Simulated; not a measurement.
# SY, PBE: a self-consistent calculation at fixed positions

Program: an electronic-structure code (development build), plane waves with its own PAW datasets. The cell is a known structure type with other elements put in, then strained and with its atoms displaced. It was generated, and needn't be a real material.

## Input

Lengths are in Å, energies in eV and positions fractional. Keys for the starting density, mixing and convergence are left out.

```yaml
crystal:
  lattice:
    - [-0.032344, 2.914741, 2.889368]
    - [2.93821, -0.005995, 2.86302]
    - [2.949654, 2.899837, -0.01744]
  atoms:
    - { symbol: S, position: [0.436308, 0.539553, 0.457891] }
    - { symbol: "Y", position: [0.038342, 0.940512, 0.946823] }
kpoints:
  mp_grid: { grid: [5, 5, 5], shift: [0.0, 0.0, 0.0] }
magnetization:
  spin_polarized: false
scf:
  occupations: { method: fermi_dirac, width: 0.1298 }
  lower_state_search: "off"
hamiltonian:
  pseudopotentials: { kind: paw }
  xc: pbe
basis:
  ecutwfc: 420
```

## Result

- Free energy: -4754.2661 eV per cell, -2377.1330 eV per atom (its zero depends on the PAW datasets)
- Energy extrapolated to zero smearing: -4754.2301 eV per cell
- Valence electrons: 17
- k-points at the start of the run: 63
- Spin: not polarised

Electrons near each atom are the smooth valence density's integral over a sphere (radii in Å: S 1.32, Y 1.40). The spheres may overlap, only waves up to 11 Å⁻¹ are summed, and the values aren't ionic charges.

| Atom | Electrons |
|---|---|
| S 1 | 5.40 |
| Y 2 | 8.86 |

Long-wave Fourier components of the smooth valence density, as its integral over the cell times exp(-iG·r), in electrons:

| h k l | d, Å | Re | Im |
|---|---|---|---|
| 1 0 0 | 3.397 | 2.84 | -2.74 |
| 0 0 1 | 3.375 | 2.51 | 1.11 |
| 0 1 0 | 3.357 | 2.42 | 2.99 |
| 1 1 1 | 3.348 | 2.35 | 1.37 |
| 0 1 1 | 2.960 | 6.48 | 3.40 |
| 1 0 1 | 2.910 | 6.99 | 2.00 |
| 1 1 0 | 2.885 | 7.37 | 1.03 |
| 1 -1 0 | 2.083 | 3.28 | -1.18 |
| 1 0 -1 | 2.081 | 3.54 | -1.53 |
| 1 1 2 | 2.068 | 2.81 | 2.74 |
| 2 1 1 | 2.052 | 3.53 | 1.34 |
| 1 2 1 | 2.050 | 2.88 | 2.37 |
| 0 1 -1 | 2.046 | 3.75 | -0.33 |
| 1 -1 -1 | 1.789 | 1.00 | -1.95 |

This state isn't known to be the ground state.
